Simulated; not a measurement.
# Zn4Ag4F12, PBE: a self-consistent calculation at fixed positions

Program: an electronic-structure code (development build), plane waves with its own PAW datasets. The cell is a slab in vacuum. It was generated, and needn't be a real material.

## Input

Lengths are in Å, energies in eV and positions fractional. Keys for the starting density, mixing and convergence are left out.

```yaml
crystal:
  lattice:
    - [3.861182, 0.0, 0.0]
    - [-0.06032, 3.928104, 0.0]
    - [0.0, 0.0, 28.112952]
  atoms:
    - { symbol: Zn, position: [0.498996, 0.516974, 0.105065] }
    - { symbol: Zn, position: [0.413953, 0.615949, 0.245144] }
    - { symbol: Zn, position: [0.415265, 0.58919, 0.378466] }
    - { symbol: Zn, position: [0.372417, 0.570961, 0.521002] }
    - { symbol: Ag, position: [0.987202, 0.070375, 0.0271] }
    - { symbol: Ag, position: [0.882014, 0.998869, 0.182899] }
    - { symbol: Ag, position: [0.92226, 0.015009, 0.309957] }
    - { symbol: Ag, position: [0.872058, 0.100436, 0.44552] }
    - { symbol: F, position: [0.957163, 0.526681, 0.104463] }
    - { symbol: F, position: [0.955846, 0.493942, 0.241193] }
    - { symbol: F, position: [0.857831, 0.575543, 0.380077] }
    - { symbol: F, position: [0.869068, 0.657804, 0.522739] }
    - { symbol: F, position: [0.515618, 0.012318, 0.099999] }
    - { symbol: F, position: [0.379476, 0.032215, 0.247663] }
    - { symbol: F, position: [0.384083, 0.061006, 0.376862] }
    - { symbol: F, position: [0.296159, 0.032735, 0.517775] }
    - { symbol: F, position: [0.504617, 0.478787, 0.023849] }
    - { symbol: F, position: [0.555643, 0.571499, 0.178735] }
    - { symbol: F, position: [0.377276, 0.548191, 0.304416] }
    - { symbol: F, position: [0.378038, 0.563816, 0.468109] }
kpoints:
  mp_grid: { grid: [5, 5, 1], shift: [0.5, 0.5, 0.0] }
magnetization:
  spin_polarized: false
scf:
  occupations: { method: fermi_dirac }
  lower_state_search: "off"
hamiltonian:
  pseudopotentials: { kind: paw }
  xc: pbe
basis:
  ecutwfc: 420
```

## Result

- Free energy: -53330.8781 eV per cell, -2666.5439 eV per atom (its zero depends on the PAW datasets)
- Energy extrapolated to zero smearing: -53330.8687 eV per cell
- Valence electrons: 208
- k-points at the start of the run: 13
- Spin: not polarised

Electrons near each atom are the smooth valence density's integral over a sphere (radii in Å: Zn 1.40, Ag 1.40, F 0.96). The spheres may overlap, only waves up to 11 Å⁻¹ are summed, and the values aren't ionic charges.

| Atom | Electrons |
|---|---|
| Zn 1 | 11.98 |
| Zn 2 | 13.67 |
| Zn 3 | 12.22 |
| Zn 4 | 13.75 |
| Ag 5 | 17.67 |
| Ag 6 | 17.90 |
| Ag 7 | 17.78 |
| Ag 8 | 17.70 |
| F 9 | 6.76 |
| F 10 | 6.76 |
| F 11 | 6.79 |
| F 12 | 6.72 |
| F 13 | 6.72 |
| F 14 | 6.85 |
| F 15 | 6.73 |
| F 16 | 6.74 |
| F 17 | 6.61 |
| F 18 | 6.76 |
| F 19 | 6.83 |
| F 20 | 6.97 |

Long-wave Fourier components of the smooth valence density, as its integral over the cell times exp(-iG·r), in electrons:

| h k l | d, Å | Re | Im |
|---|---|---|---|
| 0 0 1 | 28.113 | -20.6 | -116 |
| 0 0 2 | 14.056 | 16.5 | -3.42 |
| 0 0 3 | 9.371 | -13.3 | -20.6 |
| 0 0 4 | 7.028 | 26.6 | -12.4 |
| 0 0 5 | 5.623 | -8.43 | -12.1 |
| 0 0 6 | 4.686 | 13.4 | -19.9 |
| 0 0 7 | 4.016 | -7.74 | 3.57 |
| 0 1 0 | 3.928 | 1.60 | 9.56 |
| 0 1 1 | 3.890 | 12.9 | -14.0 |
| 0 1 -1 | 3.890 | -2.49 | -7.01 |
| 1 0 0 | 3.861 | -1.14 | 5.02 |
| 1 0 1 | 3.825 | 12.5 | 13.1 |
| 1 0 -1 | 3.825 | -3.84 | 10.5 |
| 0 1 2 | 3.783 | -0.07 | -3.44 |

This state isn't known to be the ground state.
